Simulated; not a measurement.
# Al2H6, a composed functional: a self-consistent calculation at fixed positions

Program: an electronic-structure code (development build), plane waves with its own PAW datasets. The cell is strained, with displaced atoms. It was generated, and needn't be a real material.

## Input

Lengths are in Å, energies in eV and positions fractional. Keys for the starting density, mixing and convergence are left out.

```yaml
crystal:
  lattice:
    - [2.278351, 3.743711, 0.038846]
    - [-2.190217, 3.692826, -0.011492]
    - [0.01521, -2.464857, 3.821776]
  atoms:
    - { symbol: Al, position: [0.027239, 0.965479, 0.996899] }
    - { symbol: Al, position: [0.513584, 0.485228, 0.50804] }
    - { symbol: H, position: [0.889735, 0.586346, 0.73808] }
    - { symbol: H, position: [0.193562, 0.872912, 0.706662] }
    - { symbol: H, position: [0.600032, 0.248374, 0.751349] }
    - { symbol: H, position: [0.081541, 0.342111, 0.243958] }
    - { symbol: H, position: [0.746331, 0.111174, 0.253782] }
    - { symbol: H, position: [0.401091, 0.758248, 0.264449] }
kpoints:
  mp_grid: { grid: [3, 3, 3], shift: [0, 0, 0] }
magnetization:
  spin_polarized: false
scf:
  occupations: { method: methfessel_paxton, width: 0.0254 }
hamiltonian:
  pseudopotentials: { kind: paw }
  xc:
    exchange: pbe
    correlation: pbe
    exx: { coeff: 0.388, omega: 0.271 }
basis:
  ecutwfc: 420
```

## Result

The hybrid ran on the mesh above. Its free energy and density were then corrected to a 5×5×5 mesh, by adding the change that a PBE run showed between the two meshes.

- Free energy: -1171.4982 eV per cell, -146.4373 eV per atom (its zero depends on the PAW datasets)
- Valence electrons: 12
- k-points at the start of the run: 14
- Spin: not polarised

Electrons near each atom are the smooth valence density's integral over a sphere (radii in Å: Al 1.40, H 0.66). The spheres may overlap, only waves up to 11 Å⁻¹ are summed, and the values aren't ionic charges.

| Atom | Electrons |
|---|---|
| Al 1 | 2.66 |
| Al 2 | 2.48 |
| H 3 | 0.77 |
| H 4 | 0.77 |
| H 5 | 0.74 |
| H 6 | 0.77 |
| H 7 | 0.75 |
| H 8 | 0.75 |

Long-wave Fourier components of the smooth valence density, as its integral over the cell times exp(-iG·r), in electrons:

| h k l | d, Å | Re | Im |
|---|---|---|---|
| 0 0 1 | 3.830 | -0.33 | 0.02 |
| 1 0 0 | 3.692 | 0.29 | 0.13 |
| 0 1 0 | 3.583 | 0.10 | -0.18 |
| 1 1 -1 | 3.530 | 0.46 | -0.10 |
| 0 1 -1 | 3.187 | 1.55 | 0.29 |
| 1 0 -1 | 3.175 | 1.39 | -0.16 |
| 1 1 0 | 3.131 | 1.68 | -0.21 |
| 1 0 1 | 2.333 | -0.25 | 0.20 |
| 0 1 1 | 2.272 | -0.64 | -0.51 |
| 1 1 -2 | 2.265 | -0.39 | 0.18 |
| 1 -1 0 | 2.233 | -1.63 | -0.15 |
| 2 1 -1 | 2.189 | -1.73 | -0.54 |
| 1 2 -1 | 2.146 | -1.65 | -0.49 |
| 0 1 -2 | 1.979 | -0.08 | 0.17 |

This state isn't known to be the ground state.
